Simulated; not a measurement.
# Ni2Cl4, r2SCAN: a self-consistent calculation at fixed positions

Program: an electronic-structure code (development build), plane waves with its own PAW datasets. The cell is a known structure type with other elements put in, at an estimated volume. It was generated, and needn't be a real material.

## Input

Lengths are in Å, energies in eV and positions fractional. Keys for the starting density, mixing and convergence are left out.

```yaml
crystal:
  lattice:
    - [5.55005338, 0.0, 0.0]
    - [0.0, 5.55005338, 0.0]
    - [0.0, 0.0, 3.6483369]
  atoms:
    - { symbol: Ni, position: [0.0, 0.0, 0.0], spin: 2.0 }
    - { symbol: Ni, position: [0.5, 0.5, 0.5], spin: -2.0 }
    - { symbol: Cl, position: [0.304, 0.304, 0.0] }
    - { symbol: Cl, position: [0.696, 0.696, 0.0] }
    - { symbol: Cl, position: [0.804, 0.196, 0.5] }
    - { symbol: Cl, position: [0.196, 0.804, 0.5] }
kpoints:
  mp_grid: { grid: [3, 3, 5], shift: [0.5, 0.5, 0.5] }
magnetization:
  spin_polarized: true
scf:
  occupations: { method: fermi_dirac }
hamiltonian:
  pseudopotentials: { kind: paw }
  xc: r2scan
basis:
  ecutwfc: 500
```

## Result

- Free energy: -16030.6301 eV per cell, -2671.7717 eV per atom (its zero depends on the PAW datasets)
- Energy extrapolated to zero smearing: -16030.6301 eV per cell
- Valence electrons: 64
- k-points at the start of the run: 12
- Spin: collinear
- Total spin moment of the cell: about 0.0 μB

Electrons near each atom are the smooth valence density's integral over a sphere (radii in Å: Ni 1.38, Cl 1.28). The spheres may overlap, only waves up to 11 Å⁻¹ are summed, and the values aren't ionic charges. The spin moments are the program's own, from other spheres that don't overlap.

| Atom | Electrons | Spin moment, μB |
|---|---|---|
| Ni 1 | 17.32 | 1.56 |
| Ni 2 | 17.32 | -1.56 |
| Cl 3 | 6.30 | -0.05 |
| Cl 4 | 6.30 | -0.05 |
| Cl 5 | 6.30 | 0.05 |
| Cl 6 | 6.30 | 0.05 |

Long-wave Fourier components of the smooth valence density, as its integral over the cell times exp(-iG·r), in electrons:

| h k l | d, Å | Re | Im |
|---|---|---|---|
| 1 1 0 | 3.925 | 31.7 | 0.00 |
| 1 -1 0 | 3.925 | 31.7 | 0.00 |
| 0 1 1 | 3.049 | 22.3 | 0.00 |
| 0 1 -1 | 3.049 | 22.3 | 0.00 |
| 1 0 1 | 3.049 | 22.3 | 0.00 |
| 1 0 -1 | 3.049 | 22.3 | 0.00 |
| 0 2 0 | 2.775 | 16.3 | 0.00 |
| 2 0 0 | 2.775 | 16.3 | 0.00 |
| 1 1 1 | 2.672 | -10.4 | 0.00 |
| 1 1 -1 | 2.672 | -10.4 | 0.00 |
| 1 -1 1 | 2.672 | 10.4 | 0.00 |
| 1 -1 -1 | 2.672 | 10.4 | 0.00 |
| 1 2 0 | 2.482 | 6.01 | 0.00 |
| 1 -2 0 | 2.482 | -6.01 | 0.00 |

This state isn't known to be the ground state.
